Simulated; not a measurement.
# Ag2F8Au2, r2SCAN: a self-consistent calculation at fixed positions

Program: an electronic-structure code (development build), plane waves with its own PAW datasets. The cell is strained, with displaced atoms. It was generated, and needn't be a real material.

## Input

Lengths are in Å, energies in eV and positions fractional. Keys for the starting density, mixing and convergence are left out.

```yaml
crystal:
  lattice:
    - [0.086503, 6.186031, 0.02699]
    - [5.769355, 0.086503, -0.013546]
    - [2.94058, 3.111061, -5.482474]
  atoms:
    - { symbol: Ag, position: [0.277588, 0.235489, 0.494308] }
    - { symbol: Ag, position: [0.764199, 0.77251, 0.499564] }
    - { symbol: F, position: [0.525449, 0.069672, 0.236867] }
    - { symbol: F, position: [0.083815, 0.202796, 0.241925] }
    - { symbol: F, position: [0.185474, 0.722847, 0.217156] }
    - { symbol: F, position: [0.743445, 0.559453, 0.181881] }
    - { symbol: F, position: [0.922331, 0.768915, 0.782853] }
    - { symbol: F, position: [0.459609, 0.961107, 0.756273] }
    - { symbol: F, position: [0.312414, 0.460652, 0.742439] }
    - { symbol: F, position: [0.810295, 0.271434, 0.738517] }
    - { symbol: Au, position: [0.502024, 0.030184, 0.98085] }
    - { symbol: Au, position: [0.977614, 0.511878, 0.014914] }
kpoints:
  mp_grid: { grid: [4, 4, 4], shift: [0.5, 0.0, 0.5] }
magnetization:
  spin_polarized: false
scf:
  occupations: { method: fermi_dirac, width: 0.0559 }
  lower_state_search: "off"
hamiltonian:
  pseudopotentials: { kind: paw }
  xc: r2scan
basis:
  ecutwfc: 500
```

## Result

- Free energy: -47998.9153 eV per cell, -3999.9096 eV per atom (its zero depends on the PAW datasets)
- Energy extrapolated to zero smearing: -47998.9153 eV per cell
- Valence electrons: 132
- k-points at the start of the run: 32
- Spin: not polarised

Electrons near each atom are the smooth valence density's integral over a sphere (radii in Å: Ag 1.40, F 0.96, Au 1.40). The spheres may overlap, only waves up to 11 Å⁻¹ are summed, and the values aren't ionic charges.

| Atom | Electrons |
|---|---|
| Ag 1 | 17.70 |
| Ag 2 | 17.68 |
| F 3 | 6.71 |
| F 4 | 6.65 |
| F 5 | 6.64 |
| F 6 | 7.37 |
| F 7 | 6.77 |
| F 8 | 6.73 |
| F 9 | 6.65 |
| F 10 | 6.70 |
| Au 11 | 18.10 |
| Au 12 | 19.65 |

Long-wave Fourier components of the smooth valence density, as the integral over the cell of the density times exp(-iG·r), in electrons:

| h k l | d, Å | Re | Im |
|---|---|---|---|
| 0 0 1 | 5.489 | 4.42 | 0.45 |
| 1 0 0 | 5.409 | -0.67 | 2.12 |
| 1 0 1 | 5.367 | -1.67 | -1.58 |
| 0 1 1 | 5.116 | -5.82 | 3.75 |
| 0 1 0 | 5.096 | 4.05 | -2.11 |
| 1 1 1 | 4.280 | -10.6 | -1.40 |
| 1 -1 0 | 4.158 | -8.20 | -11.8 |
| 1 1 0 | 3.380 | -56.2 | 6.89 |
| 1 1 2 | 3.371 | -52.7 | 0.50 |
| 1 -1 -1 | 3.330 | -45.5 | -4.84 |
| 1 -1 1 | 3.299 | -55.5 | -6.41 |
| 1 0 -1 | 3.162 | 5.24 | 7.67 |
| 1 0 2 | 3.137 | 1.07 | -0.02 |
| 0 1 2 | 3.097 | 1.67 | 10.0 |

This state isn't known to be the ground state.
